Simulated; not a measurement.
# Cs2S8Ce2Si2, r2SCAN: a self-consistent calculation at fixed positions

Program: an electronic-structure code (development build), plane waves with its own PAW datasets. The cell is a slab in vacuum. It was generated, and needn't be a real material.

## Input

Lengths are in Å, energies in eV and positions fractional. Keys for the starting density, mixing and convergence are left out.

```yaml
crystal:
  lattice:
    - [6.54215, 0.0, 0.0]
    - [-2.726246, -8.312892, 0.0]
    - [0.0, 0.0, 19.451604]
  atoms:
    - { symbol: Cs, position: [0.763393, 0.903399, 0.213932] }
    - { symbol: Cs, position: [0.273791, 0.072705, 0.032396] }
    - { symbol: S, position: [0.014901, 0.28626, 0.121769] }
    - { symbol: S, position: [0.044616, 0.716022, 0.280121] }
    - { symbol: S, position: [0.03343, 0.718908, 0.115023] }
    - { symbol: S, position: [0.070668, 0.283766, 0.302737] }
    - { symbol: Ce, position: [0.796537, 0.435951, 0.235977] }
    - { symbol: Ce, position: [0.196764, 0.586551, 0.03467] }
    - { symbol: Si, position: [0.220904, 0.329173, 0.221583] }
    - { symbol: Si, position: [0.797316, 0.664952, 0.043226] }
    - { symbol: S, position: [0.45181, 0.19673, 0.213688] }
    - { symbol: S, position: [0.622588, 0.827968, 0.042256] }
    - { symbol: S, position: [0.433599, 0.58726, 0.220882] }
    - { symbol: S, position: [0.611846, 0.421149, 0.044944] }
kpoints:
  mp_grid: { grid: [3, 2, 1], shift: [0.0, 0.5, 0.0] }
magnetization:
  spin_polarized: false
scf:
  occupations: { method: fermi_dirac }
  lower_state_search: standard
hamiltonian:
  pseudopotentials: { kind: paw }
  xc: r2scan
basis:
  ecutwfc: 500
```

## Result

- Free energy: -33089.2714 eV per cell, -2363.5194 eV per atom (its zero depends on the PAW datasets)
- Energy extrapolated to zero smearing: -33089.1187 eV per cell
- Valence electrons: 98
- k-points at the start of the run: 3
- Spin: not polarised

Electrons near each atom are the smooth valence density's integral over a sphere (radii in Å: Cs 1.40, S 1.32, Ce 1.40, Si 1.40). The spheres may overlap, only waves up to 11 Å⁻¹ are summed, and the values aren't ionic charges.

| Atom | Electrons |
|---|---|
| Cs 1 | 6.73 |
| Cs 2 | 6.69 |
| S 3 | 5.31 |
| S 4 | 5.19 |
| S 5 | 5.68 |
| S 6 | 5.66 |
| Ce 7 | 9.26 |
| Ce 8 | 9.37 |
| Si 9 | 4.27 |
| Si 10 | 4.11 |
| S 11 | 5.45 |
| S 12 | 5.43 |
| S 13 | 5.31 |
| S 14 | 5.38 |

Long-wave Fourier components of the smooth valence density, as its integral over the cell times exp(-iG·r), in electrons:

| h k l | d, Å | Re | Im |
|---|---|---|---|
| 0 0 1 | 19.452 | 46.5 | -63.6 |
| 0 0 2 | 9.726 | -10.4 | -32.1 |
| 0 1 0 | 8.313 | -18.2 | 2.39 |
| 0 1 1 | 7.644 | -9.65 | 19.8 |
| 0 1 -1 | 7.644 | -3.96 | -5.92 |
| 0 0 3 | 6.484 | 8.72 | 4.83 |
| 0 1 2 | 6.319 | 7.36 | 13.9 |
| 0 1 -2 | 6.319 | 1.17 | 5.15 |
| 1 0 0 | 6.216 | 9.00 | -1.53 |
| 1 -1 0 | 5.946 | -0.28 | -2.72 |
| 1 0 1 | 5.921 | 2.38 | -13.0 |
| 1 0 -1 | 5.921 | -4.62 | 4.58 |
| 1 -1 1 | 5.686 | -1.29 | -2.90 |
| 1 -1 -1 | 5.686 | 0.49 | -2.24 |

This state isn't known to be the ground state.
